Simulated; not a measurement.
# Ca4H8, a composed functional: a self-consistent calculation at fixed positions

Program: an electronic-structure code (development build), plane waves with its own PAW datasets. The cell is strained, with displaced atoms. It was generated, and needn't be a real material.

## Input

Lengths are in Å, energies in eV and positions fractional. Keys for the starting density, mixing and convergence are left out.

```yaml
crystal:
  lattice:
    - [5.798205, 0.007233, -0.001174]
    - [0.004364, 3.48546, -0.008312]
    - [-0.001343, -0.015768, 6.604578]
  atoms:
    - { symbol: Ca, position: [0.266627, 0.26239, 0.386626] }
    - { symbol: Ca, position: [0.243526, 0.737268, 0.890196] }
    - { symbol: Ca, position: [0.760946, 0.243594, 0.107429] }
    - { symbol: Ca, position: [0.72492, 0.753493, 0.610403] }
    - { symbol: H, position: [0.145546, 0.272877, 0.070149] }
    - { symbol: H, position: [0.343326, 0.763496, 0.585346] }
    - { symbol: H, position: [0.661364, 0.232147, 0.434366] }
    - { symbol: H, position: [0.847, 0.748556, 0.933626] }
    - { symbol: H, position: [0.011125, 0.236225, 0.666115] }
    - { symbol: H, position: [0.487009, 0.749625, 0.182374] }
    - { symbol: H, position: [0.523051, 0.269267, 0.826797] }
    - { symbol: H, position: [0.970244, 0.753054, 0.31849] }
kpoints:
  mp_grid: { grid: [3, 5, 3], shift: [0.5, 0.5, 0.0] }
magnetization:
  spin_polarized: false
scf:
  occupations: { method: fermi_dirac, width: 0.0226 }
  lower_state_search: "off"
hamiltonian:
  pseudopotentials: { kind: paw }
  xc: { exchange: rpbe, correlation: lyp }
basis:
  ecutwfc: 420
```

## Result

- Free energy: -7422.8575 eV per cell, -618.5715 eV per atom (its zero depends on the PAW datasets)
- Energy extrapolated to zero smearing: -7422.8575 eV per cell
- Valence electrons: 48
- k-points at the start of the run: 23
- Spin: not polarised

Electrons near each atom are the smooth valence density's integral over a sphere (radii in Å: Ca 1.40, H 0.66). The spheres may overlap, only waves up to 11 Å⁻¹ are summed, and the values aren't ionic charges.

| Atom | Electrons |
|---|---|
| Ca 1 | 8.49 |
| Ca 2 | 8.53 |
| Ca 3 | 8.53 |
| Ca 4 | 8.54 |
| H 5 | 0.73 |
| H 6 | 0.74 |
| H 7 | 0.74 |
| H 8 | 0.73 |
| H 9 | 0.67 |
| H 10 | 0.68 |
| H 11 | 0.69 |
| H 12 | 0.67 |

Long-wave Fourier components of the smooth valence density, as the integral over the cell of the density times exp(-iG·r), in electrons:

| h k l | d, Å | Re | Im |
|---|---|---|---|
| 0 0 1 | 6.604 | 0.22 | 0.00 |
| 1 0 0 | 5.798 | -1.12 | 0.18 |
| 1 0 -1 | 4.358 | 2.40 | 0.42 |
| 1 0 1 | 4.356 | 2.33 | -0.49 |
| 0 1 0 | 3.485 | -0.58 | 0.02 |
| 0 0 2 | 3.302 | 4.70 | -0.14 |
| 0 1 -1 | 3.089 | 12.9 | 0.00 |
| 0 1 1 | 3.076 | -13.5 | -0.11 |
| 1 1 0 | 2.990 | 0.16 | 0.81 |
| 1 -1 0 | 2.984 | -0.06 | 1.84 |
| 2 0 0 | 2.899 | -19.6 | -0.18 |
| 1 0 -2 | 2.870 | -18.8 | 0.42 |
| 1 0 2 | 2.869 | 18.9 | 0.46 |
| 1 1 -1 | 2.729 | 13.0 | -0.10 |

This state isn't known to be the ground state.
